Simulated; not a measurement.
# BaAlTiH, HSE06: a self-consistent calculation at fixed positions

Program: an electronic-structure code (development build), plane waves with its own PAW datasets. The cell is a known structure type with other elements put in, then strained and with its atoms displaced. It was generated, and needn't be a real material.

## Input

Lengths are in Å, energies in eV and positions fractional. Keys for the starting density, mixing and convergence are left out.

```yaml
crystal:
  lattice:
    - [2.222423, 3.766153, 0.036879]
    - [-2.118483, 3.706144, 0.0161]
    - [0.024945, 0.03672, 5.10228]
  atoms:
    - { symbol: Ba, position: [0.986372, 0.997772, 0.997545] }
    - { symbol: Al, position: [0.660675, 0.670454, 0.53734] }
    - { symbol: Ti, position: [0.332743, 0.332677, 0.44392], spin: 1.0 }
    - { symbol: H, position: [0.669937, 0.66376, 0.881126] }
kpoints:
  mp_grid: { grid: [3, 3, 2], shift: [0, 0, 0] }
magnetization:
  spin_polarized: true
scf:
  occupations: { method: gaussian, width: 0.0112 }
hamiltonian:
  pseudopotentials: { kind: paw }
  xc: hse06
basis:
  ecutwfc: 420
```

## Result

The hybrid ran on the mesh above. Its free energy and density were then corrected to a 5×5×4 mesh, by adding the change that a PBE run showed between the two meshes.

- Free energy: -9005.3825 eV per cell, -2251.3456 eV per atom (its zero depends on the PAW datasets)
- Valence electrons: 26
- k-points at the start of the run: 10
- Spin: collinear
- Total spin moment of the cell: about 2.3 μB

Electrons near each atom are the smooth valence density's integral over a sphere (radii in Å: Ba 1.40, Al 1.40, Ti 1.40, H 0.66). The spheres may overlap, only waves up to 11 Å⁻¹ are summed, and the values aren't ionic charges. The spin moments are the program's own, from other spheres that don't overlap.

| Atom | Electrons | Spin moment, μB |
|---|---|---|
| Ba 1 | 7.44 | 0.05 |
| Al 2 | 2.38 | 0.00 |
| Ti 3 | 10.86 | 1.36 |
| H 4 | 0.67 | 0.03 |

Long-wave Fourier components of the smooth valence density, as its integral over the cell times exp(-iG·r), in electrons:

| h k l | d, Å | Re | Im |
|---|---|---|---|
| 0 0 1 | 5.102 | -3.83 | -2.28 |
| 1 0 0 | 3.798 | -0.30 | -5.27 |
| 1 1 0 | 3.735 | -0.38 | 6.09 |
| 0 1 0 | 3.708 | -0.28 | -5.58 |
| 1 0 1 | 3.069 | 4.21 | 7.35 |
| 1 1 1 | 3.034 | 9.63 | -4.58 |
| 1 0 -1 | 3.024 | 9.61 | 5.27 |
| 0 1 -1 | 3.001 | 9.43 | 4.99 |
| 0 1 1 | 2.998 | 4.00 | 6.99 |
| 1 1 -1 | 2.994 | 4.08 | -6.60 |
| 0 0 2 | 2.551 | 7.59 | 4.78 |
| 2 1 0 | 2.186 | 7.34 | 0.31 |
| 1 -1 0 | 2.170 | 7.28 | 0.07 |
| 1 2 0 | 2.134 | 7.07 | 0.22 |

This state isn't known to be the ground state.
